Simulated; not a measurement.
# Y2O4Cu2, r2SCAN +U: a self-consistent calculation at fixed positions

Program: an electronic-structure code (development build), plane waves with its own PAW datasets. The cell is strained, with displaced atoms. It was generated, and needn't be a real material.

## Input

Lengths are in Å, energies in eV and positions fractional. Keys for the starting density, mixing and convergence are left out.

```yaml
crystal:
  lattice:
    - [1.826813, 3.151256, 0.004224]
    - [-1.822627, 3.14884, 6.9e-05]
    - [0.013387, 0.007987, 11.717313]
  atoms:
    - { symbol: "Y", position: [0.002786, 0.987689, 0.003621] }
    - { symbol: "Y", position: [0.003663, 0.983596, 0.500994] }
    - { symbol: O, position: [0.322493, 0.342381, 0.092959] }
    - { symbol: O, position: [0.645184, 0.675697, 0.589716] }
    - { symbol: O, position: [0.329604, 0.339373, 0.415097] }
    - { symbol: O, position: [0.666068, 0.665513, 0.912808] }
    - { symbol: Cu, position: [0.319784, 0.330479, 0.247676] }
    - { symbol: Cu, position: [0.66409, 0.671728, 0.752648] }
kpoints:
  mp_grid: { grid: [6, 6, 2], shift: [0.0, 0.0, 0.5] }
magnetization:
  spin_polarized: true
scf:
  occupations: { method: fermi_dirac }
hamiltonian:
  pseudopotentials: { kind: paw }
  xc: r2scan
  hubbard:
    projectors: all-electron-ortho-atomic
    sites: [{ species: Cu, l: d, u_eff: 1.08 }]
basis:
  ecutwfc: 500
```

## Result

- Free energy: -23265.7818 eV per cell, -2908.2227 eV per atom (its zero depends on the PAW datasets)
- Energy extrapolated to zero smearing: -23265.7818 eV per cell
- Valence electrons: 84
- k-points at the start of the run: 36
- Spin: collinear, with every site's spin moment under 0.01 μB

Electrons near each atom are the smooth valence density's integral over a sphere (radii in Å: Y 1.40, O 0.95, Cu 1.40). The spheres may overlap, only waves up to 11 Å⁻¹ are summed, and the values aren't ionic charges.

| Atom | Electrons |
|---|---|
| Y 1 | 8.80 |
| Y 2 | 8.84 |
| O 3 | 5.74 |
| O 4 | 5.71 |
| O 5 | 5.71 |
| O 6 | 5.71 |
| Cu 7 | 18.77 |
| Cu 8 | 18.70 |

Long-wave Fourier components of the smooth valence density, as the integral over the cell of the density times exp(-iG·r), in electrons:

| h k l | d, Å | Re | Im |
|---|---|---|---|
| 0 0 1 | 11.717 | 0.45 | -0.19 |
| 0 0 2 | 5.859 | -7.86 | -0.75 |
| 0 0 3 | 3.906 | -2.07 | -0.29 |
| 1 0 0 | 3.160 | -12.6 | -1.50 |
| 0 1 0 | 3.156 | -12.9 | 1.44 |
| 1 1 0 | 3.150 | -14.4 | -0.14 |
| 1 0 1 | 3.053 | -33.8 | -1.48 |
| 1 0 -1 | 3.049 | 34.6 | 2.27 |
| 0 1 -1 | 3.048 | 33.6 | -0.47 |
| 0 1 1 | 3.046 | -34.5 | 0.37 |
| 1 1 1 | 3.043 | 32.4 | 0.96 |
| 1 1 -1 | 3.041 | -33.4 | -1.39 |
| 0 0 4 | 2.929 | 28.3 | 0.02 |
| 1 0 2 | 2.784 | 17.6 | 0.34 |

This state isn't known to be the ground state.
